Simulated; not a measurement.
# CrF6Mg, a composed functional: a self-consistent calculation at fixed positions

Program: an electronic-structure code (development build), plane waves with its own PAW datasets. The cell matches entry 1525281 of the Crystallography Open Database, at 1.001 times its volume per atom.

## Input

Lengths are in Å, energies in eV and positions fractional. Keys for the starting density, mixing and convergence are left out.

```yaml
crystal:
  lattice:
    - [2.54630862, 1.47011686, 4.38239169]
    - [-2.54630862, 1.47011686, 4.38239169]
    - [0.0, -2.94022371, 4.38239169]
  atoms:
    - { symbol: Cr, position: [0.0, 0.0, 0.0] }
    - { symbol: F, position: [0.245, 0.655, 0.86] }
    - { symbol: F, position: [0.86, 0.245, 0.655] }
    - { symbol: F, position: [0.655, 0.86, 0.245] }
    - { symbol: F, position: [0.755, 0.345, 0.14] }
    - { symbol: F, position: [0.14, 0.755, 0.345] }
    - { symbol: F, position: [0.345, 0.14, 0.755] }
    - { symbol: Mg, position: [0.5, 0.5, 0.5] }
kpoints:
  mp_grid: { grid: [4, 4, 4], shift: [0.0, 0.0, 0.0] }
magnetization:
  spin_polarized: false
scf:
  occupations: { method: fermi_dirac }
  lower_state_search: "off"
hamiltonian:
  pseudopotentials: { kind: paw }
  xc:
    exchange: { pbe: { weight: 1.0, kappa: 1.221, mu: 0.1495 } }
    correlation: pbe
basis:
  ecutwfc: 420
```

## Result

- Free energy: -10090.2123 eV per cell, -1261.2765 eV per atom (its zero depends on the PAW datasets)
- Energy extrapolated to zero smearing: -10090.0315 eV per cell
- Valence electrons: 66
- k-points at the start of the run: 14
- Spin: not polarised

Electrons near each atom are the smooth valence density's integral over a sphere (radii in Å: Cr 1.40, F 0.96, Mg 1.40). The spheres may overlap, only waves up to 11 Å⁻¹ are summed, and the values aren't ionic charges.

| Atom | Electrons |
|---|---|
| Cr 1 | 14.86 |
| F 2 | 6.73 |
| F 3 | 6.73 |
| F 4 | 6.73 |
| F 5 | 6.73 |
| F 6 | 6.73 |
| F 7 | 6.73 |
| Mg 8 | 10.02 |

Long-wave Fourier components of the smooth valence density, as its integral over the cell times exp(-iG·r), in electrons:

| h k l | d, Å | Re | Im |
|---|---|---|---|
| 1 1 1 | 4.382 | 5.30 | 0.00 |
| 0 0 1 | 4.181 | 4.16 | 0.00 |
| 0 1 0 | 4.181 | 4.16 | 0.00 |
| 1 0 0 | 4.181 | 4.16 | 0.00 |
| 1 1 0 | 3.662 | 24.9 | 0.00 |
| 0 1 1 | 3.662 | 24.9 | 0.00 |
| 1 0 1 | 3.662 | 24.9 | 0.00 |
| 1 1 2 | 2.635 | 9.04 | 0.00 |
| 1 2 1 | 2.635 | 9.04 | 0.00 |
| 2 1 1 | 2.635 | 9.04 | 0.00 |
| 0 1 -1 | 2.546 | 1.75 | 0.00 |
| 1 0 -1 | 2.546 | 1.75 | 0.00 |
| 1 -1 0 | 2.546 | 1.75 | 0.00 |
| 2 2 1 | 2.259 | 0.88 | 0.00 |

This state isn't known to be the ground state.
